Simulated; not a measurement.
# Zn2Sn2Se4Mn2, PBEsol: a self-consistent calculation at fixed positions

Program: an electronic-structure code (development build), plane waves with its own PAW datasets. The cell is a known structure type with other elements put in, at an estimated volume. It was generated, and needn't be a real material.

## Input

Lengths are in Å, energies in eV and positions fractional. Keys for the starting density, mixing and convergence are left out.

```yaml
crystal:
  lattice:
    - [0.0, 3.708734, 0.0]
    - [6.119655, -1.854367, 0.0]
    - [0.205814, 0.0, -9.28357]
  atoms:
    - { symbol: Zn, position: [0.36336, 0.72672, 0.9229] }
    - { symbol: Zn, position: [0.63664, 0.27328, 0.0771] }
    - { symbol: Sn, position: [0.29385, 0.5877, 0.31524] }
    - { symbol: Sn, position: [0.70615, 0.4123, 0.68476] }
    - { symbol: Se, position: [0.07442, 0.14884, 0.74199] }
    - { symbol: Se, position: [0.92558, 0.85116, 0.25801] }
    - { symbol: Se, position: [0.3611, 0.7222, 0.55477] }
    - { symbol: Se, position: [0.6389, 0.2778, 0.44523] }
    - { symbol: Mn, position: [0.0, 0.0, 0.5] }
    - { symbol: Mn, position: [0.0, 0.0, 0.0] }
kpoints:
  mp_grid: { grid: [5, 3, 2], shift: [0.0, 0.5, 0.0] }
magnetization:
  spin_polarized: false
scf:
  occupations: { method: cold, width: 0.0458 }
  lower_state_search: "off"
hamiltonian:
  pseudopotentials: { kind: paw }
  xc: pbesol
basis:
  ecutwfc: 420
```

## Result

- Free energy: -47891.9740 eV per cell, -4789.1974 eV per atom (its zero depends on the PAW datasets)
- Energy extrapolated to zero smearing: -47891.9733 eV per cell
- Valence electrons: 146
- k-points at the start of the run: 16
- Spin: not polarised

Electrons near each atom are the smooth valence density's integral over a sphere (radii in Å: Zn 1.40, Sn 1.40, Se 1.40, Mn 1.40). The spheres may overlap, only waves up to 11 Å⁻¹ are summed, and the values aren't ionic charges.

| Atom | Electrons |
|---|---|
| Zn 1 | 10.97 |
| Zn 2 | 10.97 |
| Sn 3 | 12.48 |
| Sn 4 | 12.48 |
| Se 5 | 15.25 |
| Se 6 | 15.25 |
| Se 7 | 15.22 |
| Se 8 | 15.22 |
| Mn 9 | 14.59 |
| Mn 10 | 14.29 |

Long-wave Fourier components of the smooth valence density, as its integral over the cell times exp(-iG·r), in electrons:

| h k l | d, Å | Re | Im |
|---|---|---|---|
| 0 0 1 | 9.284 | -20.3 | 0.00 |
| 0 1 0 | 6.118 | 15.8 | 0.00 |
| 0 1 1 | 5.161 | 22.8 | 0.00 |
| 0 1 -1 | 5.057 | -5.47 | 0.00 |
| 0 0 2 | 4.642 | 16.2 | 0.00 |
| 0 1 2 | 3.738 | 6.02 | 0.00 |
| 0 1 -2 | 3.659 | 24.1 | 0.00 |
| 1 0 0 | 3.549 | 11.9 | 0.00 |
| 1 -1 0 | 3.549 | 11.9 | 0.00 |
| 1 0 1 | 3.322 | 11.5 | 0.00 |
| 1 -1 -1 | 3.322 | 11.5 | 0.00 |
| 1 0 -1 | 3.308 | -2.41 | 0.00 |
| 1 -1 1 | 3.308 | -2.41 | 0.00 |
| 0 0 3 | 3.095 | 9.70 | 0.00 |

This state isn't known to be the ground state.
